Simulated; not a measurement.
# Ga2Ru3Sm, PBE: a self-consistent calculation at fixed positions

Program: an electronic-structure code (development build), plane waves with its own PAW datasets. The cell is a known structure type with other elements put in, then strained and with its atoms displaced. It was generated, and needn't be a real material.

## Input

Lengths are in Å, energies in eV and positions fractional. Keys for the starting density, mixing and convergence are left out.

```yaml
crystal:
  lattice:
    - [6.040908, 0.016088, -0.070623]
    - [-3.006521, 5.109738, -0.012654]
    - [-0.038233, -0.029984, 3.167665]
  atoms:
    - { symbol: Ga, position: [0.341214, 0.640749, 0.965591] }
    - { symbol: Ga, position: [0.688009, 0.319055, 0.012045] }
    - { symbol: Ru, position: [0.511124, 0.021641, 0.437669] }
    - { symbol: Ru, position: [0.499332, 0.503395, 0.50735] }
    - { symbol: Ru, position: [0.008296, 0.48975, 0.500138] }
    - { symbol: Sm, position: [0.040305, 0.975265, 0.034754] }
kpoints:
  mp_grid: { grid: [4, 4, 6], shift: [0.0, 0.0, 0.0] }
magnetization:
  spin_polarized: false
scf:
  occupations: { method: fermi_dirac }
  lower_state_search: "off"
hamiltonian:
  pseudopotentials: { kind: paw }
  xc: pbe
basis:
  ecutwfc: 420
```

## Result

- Free energy: -33439.9982 eV per cell, -5573.3330 eV per atom (its zero depends on the PAW datasets)
- Energy extrapolated to zero smearing: -33439.5897 eV per cell
- Valence electrons: 90
- k-points at the start of the run: 52
- Spin: not polarised

Electrons near each atom are the smooth valence density's integral over a sphere (radii in Å: Ga 1.40, Ru 1.40, Sm 1.40). The spheres may overlap, only waves up to 11 Å⁻¹ are summed, and the values aren't ionic charges.

| Atom | Electrons |
|---|---|
| Ga 1 | 13.38 |
| Ga 2 | 13.55 |
| Ru 3 | 15.55 |
| Ru 4 | 15.49 |
| Ru 5 | 15.50 |
| Sm 6 | 13.70 |

Long-wave Fourier components of the smooth valence density, as its integral over the cell times exp(-iG·r), in electrons:

| h k l | d, Å | Re | Im |
|---|---|---|---|
| 1 0 0 | 5.213 | -11.6 | -2.04 |
| 1 -1 0 | 5.190 | -12.9 | -1.54 |
| 0 1 0 | 5.117 | -13.0 | -1.96 |
| 0 0 1 | 3.167 | -2.31 | -4.10 |
| 2 -1 0 | 3.020 | 14.5 | -9.66 |
| 1 1 0 | 2.977 | 17.0 | 1.52 |
| 1 -2 0 | 2.964 | 14.6 | -14.9 |
| 1 0 -1 | 2.743 | 5.78 | -1.69 |
| 1 -1 -1 | 2.716 | 9.81 | -4.12 |
| 0 1 -1 | 2.716 | 10.3 | 7.72 |
| 1 -1 1 | 2.690 | 3.36 | 0.08 |
| 1 0 1 | 2.671 | 9.40 | -0.51 |
| 0 1 1 | 2.670 | 5.63 | -4.88 |
| 2 0 0 | 2.606 | 22.0 | -3.80 |

This state isn't known to be the ground state.
